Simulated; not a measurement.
# Bi2O9SrTa2, a composed functional: a self-consistent calculation at fixed positions

Program: an electronic-structure code (development build), plane waves with its own PAW datasets. The cell is strained, with displaced atoms. It was generated, and needn't be a real material.

## Input

Lengths are in Å, energies in eV and positions fractional. Keys for the starting density, mixing and convergence are left out.

```yaml
crystal:
  lattice:
    - [-2.10030363, 2.02875647, 12.60380745]
    - [1.73780882, -1.85945238, 12.52074428]
    - [2.09860759, 1.85775635, -12.57736337]
  atoms:
    - { symbol: Bi, position: [0.17687968, 0.20906708, 0.98119608] }
    - { symbol: Bi, position: [0.80844776, 0.79091275, 7.594e-05] }
    - { symbol: O, position: [0.50485459, 0.51192175, 0.02049339] }
    - { symbol: O, position: [0.33998894, 0.3326298, 0.9791815] }
    - { symbol: O, position: [0.64669729, 0.63211541, 0.98886443] }
    - { symbol: Sr, position: [0.02082195, 0.02202331, 0.03529035] }
    - { symbol: O, position: [0.74320211, 0.2912475, 0.54043029] }
    - { symbol: O, position: [0.22804248, 0.75192618, 0.47463779] }
    - { symbol: O, position: [0.5889448, 0.10915091, 0.53633485] }
    - { symbol: O, position: [0.0798852, 0.58215575, 0.51091973] }
    - { symbol: O, position: [0.40285095, 0.90652675, 0.46472129] }
    - { symbol: O, position: [0.93052545, 0.41149051, 0.48936353] }
    - { symbol: Ta, position: [0.41932775, 0.41226162, 0.99938499] }
    - { symbol: Ta, position: [0.5692126, 0.55704341, 0.95577172] }
kpoints:
  mp_grid: { grid: [5, 5, 7], shift: [0.5, 0.0, 0.0] }
magnetization:
  spin_polarized: false
scf:
  occupations: { method: cold, width: 0.0252 }
  lower_state_search: "off"
hamiltonian:
  pseudopotentials: { kind: paw }
  xc: { exchange: r2scan, correlation: pbe }
basis:
  ecutwfc: 500
```

## Result

- Free energy: -53382.5346 eV per cell, -3813.0382 eV per atom (its zero depends on the PAW datasets)
- Energy extrapolated to zero smearing: -53382.5346 eV per cell
- Valence electrons: 120
- k-points at the start of the run: 88
- Spin: not polarised

Electrons near each atom are the smooth valence density's integral over a sphere (radii in Å: Bi 1.40, O 0.95, Sr 1.40, Ta 1.40). The spheres may overlap, only waves up to 11 Å⁻¹ are summed, and the values aren't ionic charges.

| Atom | Electrons |
|---|---|
| Bi 1 | 12.58 |
| Bi 2 | 12.58 |
| O 3 | 5.81 |
| O 4 | 5.85 |
| O 5 | 6.28 |
| Sr 6 | 8.07 |
| O 7 | 5.78 |
| O 8 | 5.76 |
| O 9 | 6.03 |
| O 10 | 5.91 |
| O 11 | 5.92 |
| O 12 | 5.88 |
| Ta 13 | 12.57 |
| Ta 14 | 14.06 |

Long-wave Fourier components of the smooth valence density, as the integral over the cell of the density times exp(-iG·r), in electrons:

| h k l | d, Å | Re | Im |
|---|---|---|---|
| 1 1 -1 | 12.557 | 2.29 | -0.52 |
| 2 2 -2 | 6.279 | 4.75 | -1.27 |
| 3 3 -3 | 4.186 | -23.0 | 1.93 |
| 1 0 0 | 3.848 | -10.9 | -1.51 |
| 0 1 -1 | 3.833 | -16.3 | 1.27 |
| 1 0 -1 | 3.808 | -10.2 | 2.55 |
| 0 1 0 | 3.775 | -16.6 | -2.88 |
| 2 1 -1 | 3.543 | -4.50 | -0.62 |
| 2 1 -2 | 3.526 | -5.42 | -0.30 |
| 1 2 -2 | 3.507 | -0.73 | 1.36 |
| 1 2 -1 | 3.449 | -5.55 | 0.91 |
| 4 4 -4 | 3.139 | -10.5 | 2.07 |
| 3 2 -2 | 3.094 | 28.6 | -0.29 |
| 3 2 -3 | 3.092 | 30.3 | -2.68 |

This state isn't known to be the ground state.
